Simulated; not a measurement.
# O4AsB, PBE: a self-consistent calculation at fixed positions

Program: an electronic-structure code (development build), plane waves with its own PAW datasets. The cell is disordered. It was generated, and needn't be a real material.

## Input

Lengths are in Å, energies in eV and positions fractional. Keys for the starting density, mixing and convergence are left out.

```yaml
crystal:
  lattice:
    - [4.674116, -0.205213, 0.741727]
    - [0.842456, 3.908686, 0.518737]
    - [-0.188912, 0.162976, 3.943636]
  atoms:
    - { symbol: O, position: [0.951006, 0.662026, 0.589334] }
    - { symbol: O, position: [0.717263, 0.826287, 0.149814] }
    - { symbol: O, position: [0.397929, 0.549971, 0.39195] }
    - { symbol: O, position: [0.103068, 0.496359, 0.069304] }
    - { symbol: As, position: [0.313459, 0.004009, 0.763819] }
    - { symbol: B, position: [0.817544, 0.211784, 0.444942] }
kpoints:
  mp_grid: { grid: [4, 5, 5], shift: [0.0, 0.0, 0.5] }
magnetization:
  spin_polarized: false
scf:
  occupations: { method: fermi_dirac, width: 0.0941 }
  lower_state_search: "off"
hamiltonian:
  pseudopotentials: { kind: paw }
  xc: pbe
basis:
  ecutwfc: 420
```

## Result

- Free energy: -7263.6003 eV per cell, -1210.6000 eV per atom (its zero depends on the PAW datasets)
- Energy extrapolated to zero smearing: -7263.5347 eV per cell
- Valence electrons: 42
- k-points at the start of the run: 51
- Spin: not polarised

Electrons near each atom are the smooth valence density's integral over a sphere (radii in Å: O 0.95, As 1.40, B 1.15). The spheres may overlap, only waves up to 11 Å⁻¹ are summed, and the values aren't ionic charges.

| Atom | Electrons |
|---|---|
| O 1 | 5.27 |
| O 2 | 5.26 |
| O 3 | 5.28 |
| O 4 | 5.27 |
| As 5 | 13.28 |
| B 6 | 1.91 |

Long-wave Fourier components of the smooth valence density, as its integral over the cell times exp(-iG·r), in electrons:

| h k l | d, Å | Re | Im |
|---|---|---|---|
| 1 0 0 | 4.641 | -0.06 | -8.98 |
| 0 1 0 | 3.923 | 1.76 | 8.16 |
| 0 0 1 | 3.889 | -1.17 | 4.22 |
| 1 1 0 | 3.285 | -10.2 | -1.33 |
| 1 0 1 | 3.106 | 10.6 | -1.00 |
| 0 1 1 | 2.981 | 4.78 | 10.2 |
| 1 0 -1 | 2.869 | -8.04 | -0.32 |
| 1 -1 0 | 2.772 | -2.73 | -3.57 |
| 1 1 1 | 2.760 | 2.82 | -4.62 |
| 0 1 -1 | 2.585 | 1.01 | -11.3 |
| 2 0 0 | 2.320 | -4.50 | 6.86 |
| 1 1 -1 | 2.317 | -14.2 | 2.19 |
| 1 -1 -1 | 2.315 | -15.4 | 8.38 |
| 1 -1 1 | 2.204 | 11.7 | -2.46 |

This state isn't known to be the ground state.
